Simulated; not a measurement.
# Ho4H8, PBE: a self-consistent calculation at fixed positions

Program: an electronic-structure code (development build), plane waves with its own PAW datasets. The cell is a slab in vacuum. It was generated, and needn't be a real material.

## Input

Lengths are in Å, energies in eV and positions fractional. Keys for the starting density, mixing and convergence are left out.

```yaml
crystal:
  lattice:
    - [3.680891, 0.0, 0.0]
    - [-0.002838, -9.390515, 0.0]
    - [0.0, 0.0, 12.560952]
  atoms:
    - { symbol: Ho, position: [0.257122, 0.140827, 0.201599] }
    - { symbol: Ho, position: [0.696408, 0.81399, 0.038486] }
    - { symbol: Ho, position: [0.218524, 0.740175, 0.300054] }
    - { symbol: Ho, position: [0.797102, 0.435796, 0.117633] }
    - { symbol: H, position: [0.223949, 0.621119, 0.093878] }
    - { symbol: H, position: [0.786979, 0.124571, 0.09025] }
    - { symbol: H, position: [0.218741, 0.48453, 0.292235] }
    - { symbol: H, position: [0.72339, 0.957584, 0.317836] }
    - { symbol: H, position: [0.298232, 0.899612, 0.169675] }
    - { symbol: H, position: [0.729802, 0.220926, 0.285211] }
    - { symbol: H, position: [0.229918, 0.274218, 0.096876] }
    - { symbol: H, position: [0.762483, 0.705697, 0.194937] }
kpoints:
  mp_grid: { grid: [5, 2, 1], shift: [0.0, 0.0, 0.0] }
magnetization:
  spin_polarized: false
scf:
  occupations: { method: fermi_dirac }
  lower_state_search: "off"
hamiltonian:
  pseudopotentials: { kind: paw }
  xc: pbe
basis:
  ecutwfc: 420
```

## Result

- Free energy: -45396.0528 eV per cell, -3783.0044 eV per atom (its zero depends on the PAW datasets)
- Energy extrapolated to zero smearing: -45394.6326 eV per cell
- Valence electrons: 92
- k-points at the start of the run: 6
- Spin: not polarised

Electrons near each atom are the smooth valence density's integral over a sphere (radii in Å: Ho 1.40, H 0.66). The spheres may overlap, only waves up to 11 Å⁻¹ are summed, and the values aren't ionic charges.

| Atom | Electrons |
|---|---|
| Ho 1 | 18.97 |
| Ho 2 | 18.87 |
| Ho 3 | 18.88 |
| Ho 4 | 18.85 |
| H 5 | 0.60 |
| H 6 | 0.62 |
| H 7 | 0.58 |
| H 8 | 0.56 |
| H 9 | 0.66 |
| H 10 | 0.64 |
| H 11 | 0.72 |
| H 12 | 0.67 |

Long-wave Fourier components of the smooth valence density, as the integral over the cell of the density times exp(-iG·r), in electrons:

| h k l | d, Å | Re | Im |
|---|---|---|---|
| 0 0 1 | 12.561 | 36.9 | -63.7 |
| 0 1 0 | 9.390 | 1.44 | 14.4 |
| 0 1 1 | 7.521 | 1.46 | 0.44 |
| 0 1 -1 | 7.521 | -4.92 | 2.06 |
| 0 0 2 | 6.280 | -14.8 | -29.4 |
| 0 1 2 | 5.221 | -20.7 | 15.7 |
| 0 1 -2 | 5.221 | 13.2 | 4.03 |
| 0 2 0 | 4.695 | -20.7 | 4.88 |
| 0 2 1 | 4.398 | -6.69 | 28.7 |
| 0 2 -1 | 4.398 | 6.58 | 0.73 |
| 0 0 3 | 4.187 | 2.48 | -4.88 |
| 0 1 3 | 3.824 | 6.52 | 48.0 |
| 0 1 -3 | 3.824 | 2.39 | 22.6 |
| 0 2 2 | 3.760 | 13.6 | 12.8 |

This state isn't known to be the ground state. Spin polarisation was switched off, and a magnetic state may lie much lower.
